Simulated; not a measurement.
# S2Ag2Mn2, HSE06: a self-consistent calculation at fixed positions

Program: an electronic-structure code (development build), plane waves with its own PAW datasets. The cell is a known structure type with other elements put in, at an estimated volume. It was generated, and needn't be a real material.

## Input

Lengths are in Å, energies in eV and positions fractional. Keys for the starting density, mixing and convergence are left out.

```yaml
crystal:
  lattice:
    - [2.03567605, 3.33931088, 0.0]
    - [2.03567605, -3.33931088, 0.0]
    - [0.0, 0.0, -8.01234082]
  atoms:
    - { symbol: S, position: [0.8, 0.2, 0.75] }
    - { symbol: S, position: [0.2, 0.8, 0.25] }
    - { symbol: Ag, position: [0.0, 0.0, 0.0] }
    - { symbol: Ag, position: [0.0, 0.0, 0.5] }
    - { symbol: Mn, position: [0.46, 0.54, 0.75], spin: 4.5 }
    - { symbol: Mn, position: [0.54, 0.46, 0.25], spin: 4.5 }
kpoints:
  mp_grid: { grid: [3, 3, 1], shift: [0, 0, 0] }
magnetization:
  spin_polarized: true
scf:
  occupations: { method: fermi_dirac }
hamiltonian:
  pseudopotentials: { kind: paw }
  xc: hse06
basis:
  ecutwfc: 420
```

## Result

The hybrid ran on the mesh above. Its free energy and density were then corrected to a 5×5×3 mesh, by adding the change that a PBE run showed between the two meshes.

- Free energy: -24789.3496 eV per cell, -4131.5583 eV per atom (its zero depends on the PAW datasets)
- Valence electrons: 80
- k-points at the start of the run: 4
- Spin: collinear
- Total spin moment of the cell: about 8.7 μB

Electrons near each atom are the smooth valence density's integral over a sphere (radii in Å: S 1.32, Ag 1.40, Mn 1.40). The spheres may overlap, only waves up to 11 Å⁻¹ are summed, and the values aren't ionic charges. The spin moments are the program's own, from other spheres that don't overlap.

| Atom | Electrons | Spin moment, μB |
|---|---|---|
| S 1 | 5.72 | 0.00 |
| S 2 | 5.72 | 0.00 |
| Ag 3 | 18.18 | 0.02 |
| Ag 4 | 18.18 | 0.02 |
| Mn 5 | 14.41 | 3.86 |
| Mn 6 | 14.41 | 3.86 |

Long-wave Fourier components of the smooth valence density, as its integral over the cell times exp(-iG·r), in electrons:

| h k l | d, Å | Re | Im |
|---|---|---|---|
| 0 0 2 | 4.006 | -1.45 | 0.00 |
| 0 1 0 | 3.476 | 7.99 | 0.00 |
| 1 0 0 | 3.476 | 7.99 | 0.00 |
| 1 -1 0 | 3.339 | 41.4 | 0.00 |
| 0 1 1 | 3.189 | 0.23 | 0.00 |
| 0 1 -1 | 3.189 | -0.23 | 0.00 |
| 1 0 1 | 3.189 | -0.23 | 0.00 |
| 1 0 -1 | 3.189 | 0.23 | 0.00 |
| 1 -1 1 | 3.082 | -13.4 | 0.00 |
| 1 -1 -1 | 3.082 | 13.4 | 0.00 |
| 0 1 2 | 2.626 | 39.8 | 0.00 |
| 0 1 -2 | 2.626 | 39.8 | 0.00 |
| 1 0 2 | 2.626 | 39.8 | 0.00 |
| 1 0 -2 | 2.626 | 39.8 | 0.00 |

This state isn't known to be the ground state.
